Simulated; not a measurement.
# F6ReK2, PBE: a self-consistent calculation at fixed positions

Program: an electronic-structure code (development build), plane waves with its own PAW datasets. The cell matches entry 2106284 of the Crystallography Open Database, at 1.003 times its volume per atom.

## Input

Lengths are in Å, energies in eV and positions fractional. Keys for the starting density, mixing and convergence are left out.

```yaml
crystal:
  lattice:
    - [2.942081, 5.09583, 0.0]
    - [-2.942081, 5.09583, 0.0]
    - [0.0, 0.0, 4.615048]
  atoms:
    - { symbol: F, position: [0.1617, 0.6766, 0.7724] }
    - { symbol: F, position: [0.1617, 0.1617, 0.7724] }
    - { symbol: F, position: [0.6766, 0.1617, 0.7724] }
    - { symbol: F, position: [0.8383, 0.3234, 0.2276] }
    - { symbol: F, position: [0.3234, 0.8383, 0.2276] }
    - { symbol: F, position: [0.8383, 0.8383, 0.2276] }
    - { symbol: Re, position: [0.0, 0.0, 0.0] }
    - { symbol: K, position: [0.3333, 0.3334, 0.3007] }
    - { symbol: K, position: [0.6667, 0.6666, 0.6993] }
kpoints:
  mp_grid: { grid: [4, 4, 4], shift: [0.0, 0.0, 0.0] }
magnetization:
  spin_polarized: false
scf:
  occupations: { method: fermi_dirac }
  lower_state_search: "off"
hamiltonian:
  pseudopotentials: { kind: paw }
  xc: pbe
basis:
  ecutwfc: 420
```

## Result

- Free energy: -18798.5611 eV per cell, -2088.7290 eV per atom (its zero depends on the PAW datasets)
- Energy extrapolated to zero smearing: -18798.3635 eV per cell
- Valence electrons: 75
- k-points at the start of the run: 24
- Spin: not polarised

Electrons near each atom are the smooth valence density's integral over a sphere (radii in Å: F 0.96, Re 1.40, K 1.40). The spheres may overlap, only waves up to 11 Å⁻¹ are summed, and the values aren't ionic charges.

| Atom | Electrons |
|---|---|
| F 1 | 6.73 |
| F 2 | 6.73 |
| F 3 | 6.73 |
| F 4 | 6.73 |
| F 5 | 6.73 |
| F 6 | 6.73 |
| Re 7 | 14.23 |
| K 8 | 7.81 |
| K 9 | 7.81 |

Long-wave Fourier components of the smooth valence density, as its integral over the cell times exp(-iG·r), in electrons:

| h k l | d, Å | Re | Im |
|---|---|---|---|
| 0 1 0 | 5.096 | 12.5 | 0.00 |
| 1 1 0 | 5.096 | 12.5 | 0.00 |
| 1 0 0 | 5.096 | 12.5 | 0.00 |
| 0 0 1 | 4.615 | 12.2 | 0.00 |
| 0 1 1 | 3.421 | 11.8 | 0.00 |
| 0 1 -1 | 3.421 | 11.7 | 0.00 |
| 1 0 1 | 3.421 | 11.8 | 0.00 |
| 1 0 -1 | 3.421 | 11.7 | 0.00 |
| 1 1 1 | 3.421 | 11.7 | 0.00 |
| 1 1 -1 | 3.421 | 11.8 | 0.00 |
| 1 2 0 | 2.942 | 7.09 | 0.00 |
| 1 -1 0 | 2.942 | 7.09 | 0.00 |
| 2 1 0 | 2.942 | 7.10 | 0.00 |
| 0 2 0 | 2.548 | -12.3 | 0.00 |

This state isn't known to be the ground state.
